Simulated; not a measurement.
# ScSnPd2, LDA: a self-consistent calculation at fixed positions

Program: an electronic-structure code (development build), plane waves with its own PAW datasets. The cell is a known structure type with other elements put in, then strained and with its atoms displaced. It was generated, and needn't be a real material.

## Input

Lengths are in Å, energies in eV and positions fractional. Keys for the starting density, mixing and convergence are left out.

```yaml
crystal:
  lattice:
    - [-0.027341, 3.261074, 3.280793]
    - [3.25733, 0.014844, 3.238607]
    - [3.224369, 3.185928, 0.047805]
  atoms:
    - { symbol: Sc, position: [0.480466, 0.484321, 0.541322] }
    - { symbol: Sn, position: [0.975634, 0.018496, 0.946573] }
    - { symbol: Pd, position: [0.230054, 0.279523, 0.289566] }
    - { symbol: Pd, position: [0.845931, 0.734557, 0.769315] }
kpoints:
  mp_grid: { grid: [5, 5, 5], shift: [0.5, 0.5, 0.5] }
magnetization:
  spin_polarized: false
scf:
  occupations: { method: gaussian, width: 0.0747 }
  lower_state_search: "off"
hamiltonian:
  pseudopotentials: { kind: paw }
  xc: lda
basis:
  ecutwfc: 420
```

## Result

- Free energy: -21659.6331 eV per cell, -5414.9083 eV per atom (its zero depends on the PAW datasets)
- Energy extrapolated to zero smearing: -21659.6294 eV per cell
- Valence electrons: 61
- k-points at the start of the run: 63
- Spin: not polarised

Electrons near each atom are the smooth valence density's integral over a sphere (radii in Å: Sc 1.40, Sn 1.40, Pd 1.40). The spheres may overlap, only waves up to 11 Å⁻¹ are summed, and the values aren't ionic charges.

| Atom | Electrons |
|---|---|
| Sc 1 | 9.82 |
| Sn 2 | 12.78 |
| Pd 3 | 17.55 |
| Pd 4 | 17.71 |

Long-wave Fourier components of the smooth valence density, as the integral over the cell of the density times exp(-iG·r), in electrons:

| h k l | d, Å | Re | Im |
|---|---|---|---|
| 1 0 0 | 3.792 | 11.6 | -1.76 |
| 1 1 1 | 3.749 | -2.33 | 5.74 |
| 0 1 0 | 3.726 | -1.65 | -1.69 |
| 0 0 1 | 3.675 | 0.19 | 5.34 |
| 0 1 1 | 3.254 | -8.44 | 6.37 |
| 1 1 0 | 3.235 | -7.86 | 8.58 |
| 1 0 1 | 3.215 | -7.12 | 12.9 |
| 2 1 1 | 2.313 | 22.0 | -6.59 |
| 1 -1 0 | 2.309 | 26.2 | -1.26 |
| 1 2 1 | 2.297 | 26.3 | -6.90 |
| 1 0 -1 | 2.292 | 26.6 | -0.20 |
| 1 1 2 | 2.266 | 23.0 | -8.08 |
| 0 1 -1 | 2.249 | 27.0 | 1.47 |
| 1 -1 -1 | 1.973 | -6.47 | -1.38 |

This state isn't known to be the ground state.
